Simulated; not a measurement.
# Si4Zn4Ir4C2H4Cl2F2, PBE: a self-consistent calculation at fixed positions

Program: an electronic-structure code (development build), plane waves with its own PAW datasets. The cell is a stack of two films. It was generated, and needn't be a real material.

## Input

Lengths are in Å, energies in eV and positions fractional. Keys for the starting density, mixing and convergence are left out.

```yaml
crystal:
  lattice:
    - [4.028002, 0.005806, -0.055921]
    - [-0.009634, -6.538926, 0.037115]
    - [-0.172835, -0.069133, 11.82229]
  atoms:
    - { symbol: Si, position: [0.848282, 0.405746, 0.060719] }
    - { symbol: Si, position: [0.345241, 0.475385, 0.336145] }
    - { symbol: Si, position: [0.869104, 0.933247, 0.477372] }
    - { symbol: Si, position: [0.331513, 0.971984, 0.213851] }
    - { symbol: Zn, position: [0.845293, 0.668658, 0.242935] }
    - { symbol: Zn, position: [0.353244, 0.232601, 0.497203] }
    - { symbol: Zn, position: [0.882525, 0.170049, 0.305161] }
    - { symbol: Zn, position: [0.354832, 0.722088, 0.052869] }
    - { symbol: Ir, position: [0.868603, 0.044709, 0.103052] }
    - { symbol: Ir, position: [0.357305, 0.858235, 0.376373] }
    - { symbol: Ir, position: [0.847346, 0.549868, 0.43551] }
    - { symbol: Ir, position: [0.353414, 0.359641, 0.173422] }
    - { symbol: C, position: [0.436099, 0.180844, 0.621258] }
    - { symbol: C, position: [0.917224, 0.745053, 0.744637] }
    - { symbol: H, position: [0.192967, 0.167703, 0.589551] }
    - { symbol: H, position: [0.695997, 0.758527, 0.760137] }
    - { symbol: H, position: [0.458419, 0.202307, 0.7063] }
    - { symbol: H, position: [0.917916, 0.710403, 0.640295] }
    - { symbol: Cl, position: [0.566191, 0.174242, 0.948516] }
    - { symbol: Cl, position: [0.104135, 0.517211, 0.805998] }
    - { symbol: F, position: [0.634899, 0.021042, 0.574831] }
    - { symbol: F, position: [0.123768, 0.902292, 0.77069] }
kpoints:
  mp_grid: { grid: [5, 3, 2], shift: [0.5, 0.5, 0.0] }
magnetization:
  spin_polarized: false
scf:
  occupations: { method: fermi_dirac }
  lower_state_search: "off"
hamiltonian:
  pseudopotentials: { kind: paw }
  xc: pbe
basis:
  ecutwfc: 420
```

## Result

- Free energy: -67890.3233 eV per cell, -3085.9238 eV per atom (its zero depends on the PAW datasets)
- Energy extrapolated to zero smearing: -67890.2399 eV per cell
- Valence electrons: 172
- k-points at the start of the run: 16
- Spin: not polarised

Electrons near each atom are the smooth valence density's integral over a sphere (radii in Å: Si 1.40, Zn 1.40, Ir 1.40, C 1.06, H 0.66, Cl 1.28, F 0.96). The spheres may overlap, only waves up to 11 Å⁻¹ are summed, and the values aren't ionic charges.

| Atom | Electrons |
|---|---|
| Si 1 | 3.63 |
| Si 2 | 4.52 |
| Si 3 | 4.76 |
| Si 4 | 4.50 |
| Zn 5 | 11.46 |
| Zn 6 | 12.87 |
| Zn 7 | 11.44 |
| Zn 8 | 11.06 |
| Ir 9 | 16.21 |
| Ir 10 | 16.46 |
| Ir 11 | 16.10 |
| Ir 12 | 16.39 |
| C 13 | 5.07 |
| C 14 | 4.82 |
| H 15 | 1.10 |
| H 16 | 1.13 |
| H 17 | 0.95 |
| H 18 | 0.72 |
| Cl 19 | 6.35 |
| Cl 20 | 6.32 |
| F 21 | 6.98 |
| F 22 | 6.84 |

Long-wave Fourier components of the smooth valence density, as its integral over the cell times exp(-iG·r), in electrons:

| h k l | d, Å | Re | Im |
|---|---|---|---|
| 0 0 1 | 11.818 | -12.5 | -49.7 |
| 0 1 0 | 6.539 | 9.96 | -1.38 |
| 0 0 2 | 5.909 | 0.09 | -2.90 |
| 0 1 1 | 5.749 | -3.09 | 5.12 |
| 0 1 -1 | 5.694 | 2.88 | -4.37 |
| 0 1 2 | 4.409 | -10.3 | -17.5 |
| 0 1 -2 | 4.359 | 19.5 | 1.28 |
| 1 0 0 | 4.027 | 0.99 | -1.82 |
| 0 0 3 | 3.939 | -11.3 | -24.6 |
| 1 0 -1 | 3.845 | -3.20 | -3.09 |
| 1 0 1 | 3.779 | 9.40 | -2.92 |
| 1 -1 0 | 3.433 | -2.95 | -7.85 |
| 1 1 0 | 3.425 | -5.02 | 12.0 |
| 0 1 3 | 3.392 | 34.7 | 14.5 |

This state isn't known to be the ground state.
